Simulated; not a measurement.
# PLu, PBE: a self-consistent calculation at fixed positions

Program: an electronic-structure code (development build), plane waves with its own PAW datasets. The cell is a known structure type with other elements put in, at an estimated volume. It was generated, and needn't be a real material.

## Input

Lengths are in Å, energies in eV and positions fractional. Keys for the starting density, mixing and convergence are left out.

```yaml
crystal:
  lattice:
    - [0.0, 2.844299, 2.844299]
    - [2.844299, 0.0, 2.844299]
    - [2.844299, 2.844299, 0.0]
  atoms:
    - { symbol: P, position: [0.5, 0.5, 0.5], spin: 0.5 }
    - { symbol: Lu, position: [0.0, 0.0, 0.0], spin: 0.5 }
kpoints:
  mp_grid: { grid: [6, 6, 6], shift: [0.0, 0.0, 0.0] }
magnetization:
  spin_polarized: true
scf:
  occupations: { method: fermi_dirac, width: 0.0938 }
hamiltonian:
  pseudopotentials: { kind: paw }
  xc: pbe
basis:
  ecutwfc: 420
total_charge: -1.0
```

## Result

- Free energy: -15478.7106 eV per cell, -7739.3553 eV per atom (its zero depends on the PAW datasets)
- Energy extrapolated to zero smearing: -15478.6948 eV per cell
- Valence electrons: 31
- k-points at the start of the run: 16
- Spin: collinear, with every site's spin moment under 0.01 μB

Electrons near each atom are the smooth valence density's integral over a sphere (radii in Å: P 1.39, Lu 1.40). The spheres may overlap, only waves up to 11 Å⁻¹ are summed, and the values aren't ionic charges.

| Atom | Electrons |
|---|---|
| P 1 | 4.78 |
| Lu 2 | 23.11 |

Long-wave Fourier components of the smooth valence density, as its integral over the cell times exp(-iG·r), in electrons:

| h k l | d, Å | Re | Im |
|---|---|---|---|
| 0 0 1 | 3.284 | 15.8 | 0.00 |
| 0 1 0 | 3.284 | 15.8 | 0.00 |
| 1 0 0 | 3.284 | 15.8 | 0.00 |
| 1 1 1 | 3.284 | 15.8 | 0.00 |
| 0 1 1 | 2.844 | 18.2 | 0.00 |
| 1 0 1 | 2.844 | 18.2 | 0.00 |
| 1 1 0 | 2.844 | 18.2 | 0.00 |
| 0 1 -1 | 2.011 | 13.0 | 0.00 |
| 1 0 -1 | 2.011 | 13.0 | 0.00 |
| 1 1 2 | 2.011 | 13.0 | 0.00 |
| 1 -1 0 | 2.011 | 13.0 | 0.00 |
| 1 2 1 | 2.011 | 13.0 | 0.00 |
| 2 1 1 | 2.011 | 13.0 | 0.00 |
| 0 1 2 | 1.715 | 10.6 | 0.00 |

This state isn't known to be the ground state.
